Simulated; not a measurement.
# Li4Ge2Zr, PBEsol with spin-orbit coupling: a self-consistent calculation at fixed positions

Program: an electronic-structure code (development build), plane waves with its own PAW datasets. The cell is strained, with displaced atoms. It was generated, and needn't be a real material.

## Input

Lengths are in Å, energies in eV and positions fractional. Keys for the starting density, mixing and convergence are left out.

```yaml
crystal:
  lattice:
    - [4.686605, -0.027463, 0.100145]
    - [-2.367086, 4.053468, -0.053379]
    - [-2.222671, 1.355409, 6.029307]
  atoms:
    - { symbol: Li, position: [0.796825, 0.217985, 0.368117] }
    - { symbol: Li, position: [0.213753, 0.804867, 0.623529] }
    - { symbol: Li, position: [0.893087, 0.076484, 0.753429] }
    - { symbol: Li, position: [0.068863, 0.930334, 0.216395] }
    - { symbol: Ge, position: [0.593346, 0.33356, 0.893698] }
    - { symbol: Ge, position: [0.323528, 0.62432, 0.113257] }
    - { symbol: Zr, position: [0.483228, 0.498607, 0.507081] }
kpoints:
  mp_grid: { grid: [5, 5, 3], shift: [0.5, 0.5, 0.0] }
magnetization:
  noncollinear: true
  spin_orbit: true
scf:
  occupations: { method: cold, width: 0.0106 }
hamiltonian:
  pseudopotentials: { kind: paw_fr }
  xc: pbesol
basis:
  ecutwfc: 420
```

## Result

- Free energy: -13447.2162 eV per cell, -1921.0309 eV per atom (its zero depends on the PAW datasets)
- Energy extrapolated to zero smearing: -13447.2162 eV per cell
- Valence electrons: 52
- k-points at the start of the run: 38
- Spin: spinor wavefunctions, with every site's spin moment under 0.01 μB

Electrons near each atom are the smooth valence density's integral over a sphere (radii in Å: Li 1.40, Ge 1.40, Zr 1.40). The spheres may overlap, only waves up to 11 Å⁻¹ are summed, and the values aren't ionic charges.

| Atom | Electrons |
|---|---|
| Li 1 | 2.91 |
| Li 2 | 2.89 |
| Li 3 | 2.77 |
| Li 4 | 2.77 |
| Ge 5 | 12.98 |
| Ge 6 | 12.94 |
| Zr 7 | 10.32 |

Long-wave Fourier components of the smooth valence density, as its integral over the cell times exp(-iG·r), in electrons:

| h k l | d, Å | Re | Im |
|---|---|---|---|
| 0 0 1 | 6.076 | 6.41 | -0.02 |
| 1 0 0 | 3.966 | -17.2 | -4.23 |
| 0 1 0 | 3.945 | -16.1 | -2.06 |
| 1 -1 -1 | 3.943 | -19.7 | -3.49 |
| 1 -1 0 | 3.771 | 1.89 | 0.36 |
| 0 1 1 | 3.691 | 6.57 | 0.17 |
| 1 0 -1 | 3.639 | 5.38 | 1.19 |
| 1 0 1 | 3.075 | -12.5 | -4.60 |
| 0 0 2 | 3.038 | 5.65 | -1.37 |
| 0 1 -1 | 3.025 | -12.3 | -2.62 |
| 1 -1 -2 | 2.982 | -12.5 | -2.19 |
| 1 -1 1 | 2.768 | 4.23 | 0.24 |
| 0 1 2 | 2.705 | 7.47 | 0.95 |
| 1 0 -2 | 2.657 | 6.33 | 2.20 |

This state isn't known to be the ground state.
